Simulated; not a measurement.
# Bi4Mg4Ba2, r2SCAN: a self-consistent calculation at fixed positions

Program: an electronic-structure code (development build), plane waves with its own PAW datasets. The cell is a slab in vacuum. It was generated, and needn't be a real material.

## Input

Lengths are in Å, energies in eV and positions fractional. Keys for the starting density, mixing and convergence are left out.

```yaml
crystal:
  lattice:
    - [4.839222, 0.0, 0.0]
    - [2.558513, -4.045403, 0.0]
    - [0.0, 0.0, 30.81432907]
  atoms:
    - { symbol: Bi, position: [0.343902, 0.32535, 0.34750105] }
    - { symbol: Bi, position: [0.313683, 0.371216, 0.60401959] }
    - { symbol: Bi, position: [0.693436, 0.712238, 0.46781472] }
    - { symbol: Bi, position: [0.661786, 0.720665, 0.72415431] }
    - { symbol: Mg, position: [0.323105, 0.358049, 0.43637624] }
    - { symbol: Mg, position: [0.367257, 0.308606, 0.70462202] }
    - { symbol: Mg, position: [0.671899, 0.695466, 0.37405449] }
    - { symbol: Mg, position: [0.684033, 0.703655, 0.6328977] }
    - { symbol: Ba, position: [0.011007, 0.003118, 0.2758457] }
    - { symbol: Ba, position: [0.967723, 0.036007, 0.52765729] }
kpoints:
  mp_grid: { grid: [5, 5, 1], shift: [0.5, 0.0, 0.0] }
magnetization:
  spin_polarized: false
scf:
  occupations: { method: fermi_dirac }
  lower_state_search: "off"
hamiltonian:
  pseudopotentials: { kind: paw }
  xc: r2scan
efield:
  axis: 3
  dipole_correction: true
basis:
  ecutwfc: 500
```

## Result

- Free energy: -69282.3470 eV per cell, -6928.2347 eV per atom (its zero depends on the PAW datasets)
- Energy extrapolated to zero smearing: -69282.2445 eV per cell
- Valence electrons: 120
- k-points at the start of the run: 13
- Spin: not polarised

Electrons near each atom are the smooth valence density's integral over a sphere (radii in Å: Bi 1.40, Mg 1.40, Ba 1.40). The spheres may overlap, only waves up to 11 Å⁻¹ are summed, and the values aren't ionic charges.

| Atom | Electrons |
|---|---|
| Bi 1 | 13.15 |
| Bi 2 | 13.05 |
| Bi 3 | 13.16 |
| Bi 4 | 13.02 |
| Mg 5 | 8.97 |
| Mg 6 | 8.98 |
| Mg 7 | 8.93 |
| Mg 8 | 8.94 |
| Ba 9 | 7.32 |
| Ba 10 | 7.40 |

Long-wave Fourier components of the smooth valence density, as the integral over the cell of the density times exp(-iG·r), in electrons:

| h k l | d, Å | Re | Im |
|---|---|---|---|
| 0 0 1 | 30.814 | -74.3 | 6.56 |
| 0 0 2 | 15.407 | -4.09 | 2.31 |
| 0 0 3 | 10.271 | 28.7 | -15.1 |
| 0 0 4 | 7.704 | -4.09 | 11.5 |
| 0 0 5 | 6.163 | -8.88 | 1.71 |
| 0 0 6 | 5.136 | -3.23 | 0.42 |
| 0 0 7 | 4.402 | 4.75 | -20.4 |
| 1 1 0 | 4.215 | -34.0 | 8.71 |
| 1 1 1 | 4.176 | 24.8 | -18.4 |
| 1 1 -1 | 4.176 | 19.3 | 4.37 |
| 1 0 0 | 4.090 | -24.5 | 2.38 |
| 1 1 2 | 4.066 | 1.56 | -0.93 |
| 1 1 -2 | 4.066 | 1.17 | 2.28 |
| 1 0 1 | 4.054 | 8.48 | -10.9 |

This state isn't known to be the ground state.
